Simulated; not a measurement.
# V6SrAs4, r2SCAN: a self-consistent calculation at fixed positions

Program: an electronic-structure code (development build), plane waves with its own PAW datasets. The cell is a known structure type with other elements put in, at an estimated volume. It was generated, and needn't be a real material.

## Input

Lengths are in Å, energies in eV and positions fractional. Keys for the starting density, mixing and convergence are left out.

```yaml
crystal:
  lattice:
    - [7.25125574, 0.0, 0.0]
    - [-3.62562787, 6.27977339, 0.0]
    - [0.0, 0.0, 3.78120648]
  atoms:
    - { symbol: V, position: [0.535, 0.465, 0.0] }
    - { symbol: V, position: [0.93, 0.465, 0.0] }
    - { symbol: V, position: [0.535, 0.07, 0.0] }
    - { symbol: Sr, position: [0.0, 0.0, 0.0] }
    - { symbol: As, position: [0.812, 0.188, 0.5] }
    - { symbol: As, position: [0.376, 0.188, 0.5] }
    - { symbol: As, position: [0.812, 0.624, 0.5] }
    - { symbol: As, position: [0.3333, 0.6667, 0.0] }
    - { symbol: V, position: [0.2002, 0.7998, 0.5] }
    - { symbol: V, position: [0.5996, 0.7998, 0.5] }
    - { symbol: V, position: [0.2002, 0.4004, 0.5] }
kpoints:
  mp_grid: { grid: [3, 3, 5], shift: [0.0, 0.0, 0.5] }
magnetization:
  spin_polarized: false
scf:
  occupations: { method: fermi_dirac }
  lower_state_search: "off"
hamiltonian:
  pseudopotentials: { kind: paw }
  xc: r2scan
basis:
  ecutwfc: 500
```

## Result

- Free energy: -40520.5928 eV per cell, -3683.6903 eV per atom (its zero depends on the PAW datasets)
- Energy extrapolated to zero smearing: -40520.4010 eV per cell
- Valence electrons: 148
- k-points at the start of the run: 12
- Spin: not polarised

Electrons near each atom are the smooth valence density's integral over a sphere (radii in Å: V 1.40, Sr 1.40, As 1.40). The spheres may overlap, only waves up to 11 Å⁻¹ are summed, and the values aren't ionic charges.

| Atom | Electrons |
|---|---|
| V 1 | 12.29 |
| V 2 | 12.29 |
| V 3 | 12.29 |
| Sr 4 | 8.27 |
| As 5 | 14.57 |
| As 6 | 14.58 |
| As 7 | 14.58 |
| As 8 | 14.71 |
| V 9 | 12.38 |
| V 10 | 12.39 |
| V 11 | 12.39 |

Long-wave Fourier components of the smooth valence density, as its integral over the cell times exp(-iG·r), in electrons:

| h k l | d, Å | Re | Im |
|---|---|---|---|
| 0 1 0 | 6.280 | -12.4 | 1.44 |
| 1 0 0 | 6.280 | -12.4 | -1.44 |
| 1 -1 0 | 6.280 | -12.4 | 1.44 |
| 0 0 1 | 3.781 | -17.1 | 0.00 |
| 1 1 0 | 3.626 | -3.75 | 0.00 |
| 1 -2 0 | 3.626 | -3.75 | 0.01 |
| 2 -1 0 | 3.626 | -3.75 | 0.01 |
| 0 1 1 | 3.239 | -8.26 | 2.04 |
| 0 1 -1 | 3.239 | -8.26 | 2.04 |
| 1 0 1 | 3.239 | -8.26 | -2.04 |
| 1 0 -1 | 3.239 | -8.26 | -2.04 |
| 1 -1 1 | 3.239 | -8.27 | 2.04 |
| 1 -1 -1 | 3.239 | -8.27 | 2.04 |
| 0 2 0 | 3.140 | -5.18 | -15.0 |

This state isn't known to be the ground state.
